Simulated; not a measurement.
# Ca2C2O6, PBEsol: a self-consistent calculation at fixed positions

Program: an electronic-structure code (development build), plane waves with its own PAW datasets. The cell matches entry 7022027 of the Crystallography Open Database, at 1.020 times its volume per atom.

## Input

Lengths are in Å, energies in eV and positions fractional. Keys for the starting density, mixing and convergence are left out.

```yaml
crystal:
  lattice:
    - [2.51257534, 1.4506341, 5.73440013]
    - [-2.51257534, 1.4506341, 5.73440013]
    - [0.0, -2.9012682, 5.73440013]
  atoms:
    - { symbol: Ca, position: [0.0, 0.0, 0.0] }
    - { symbol: Ca, position: [0.5, 0.5, 0.5] }
    - { symbol: C, position: [0.25, 0.25, 0.25] }
    - { symbol: C, position: [0.75, 0.75, 0.75] }
    - { symbol: O, position: [0.5068, 0.9932, 0.25] }
    - { symbol: O, position: [0.25, 0.5068, 0.9932] }
    - { symbol: O, position: [0.9932, 0.25, 0.5068] }
    - { symbol: O, position: [0.4932, 0.0068, 0.75] }
    - { symbol: O, position: [0.75, 0.4932, 0.0068] }
    - { symbol: O, position: [0.0068, 0.75, 0.4932] }
kpoints:
  mp_grid: { grid: [4, 4, 4], shift: [0.5, 0.5, 0.5] }
magnetization:
  spin_polarized: false
scf:
  occupations: { method: fermi_dirac, width: 0.0354 }
  lower_state_search: "off"
hamiltonian:
  pseudopotentials: { kind: paw }
  xc: pbesol
basis:
  ecutwfc: 420
```

## Result

- Free energy: -7453.9844 eV per cell, -745.3984 eV per atom (its zero depends on the PAW datasets)
- Energy extrapolated to zero smearing: -7453.9844 eV per cell
- Valence electrons: 64
- k-points at the start of the run: 10
- Spin: not polarised

Electrons near each atom are the smooth valence density's integral over a sphere (radii in Å: Ca 1.40, C 1.06, O 0.95). The spheres may overlap, only waves up to 11 Å⁻¹ are summed, and the values aren't ionic charges.

| Atom | Electrons |
|---|---|
| Ca 1 | 8.51 |
| Ca 2 | 8.51 |
| C 3 | 5.91 |
| C 4 | 5.91 |
| O 5 | 5.95 |
| O 6 | 5.95 |
| O 7 | 5.95 |
| O 8 | 5.95 |
| O 9 | 5.95 |
| O 10 | 5.95 |

Long-wave Fourier components of the smooth valence density, as its integral over the cell times exp(-iG·r), in electrons:

| h k l | d, Å | Re | Im |
|---|---|---|---|
| 0 1 1 | 3.883 | -0.85 | 0.00 |
| 1 0 1 | 3.883 | -0.85 | 0.00 |
| 1 1 0 | 3.883 | -0.85 | 0.00 |
| 1 2 1 | 3.059 | 23.7 | 0.00 |
| 2 1 1 | 3.059 | 23.7 | 0.00 |
| 1 1 2 | 3.059 | 23.7 | 0.00 |
| 2 2 2 | 2.867 | -19.3 | 0.00 |
| 0 1 -1 | 2.513 | 4.16 | 0.00 |
| 1 0 -1 | 2.513 | 4.16 | 0.00 |
| 1 -1 0 | 2.513 | 4.16 | 0.00 |
| 0 2 1 | 2.301 | 15.0 | 0.00 |
| 1 2 0 | 2.301 | -15.0 | 0.00 |
| 2 0 1 | 2.301 | -15.0 | 0.00 |
| 2 1 0 | 2.301 | 15.0 | 0.00 |

This state isn't known to be the ground state.
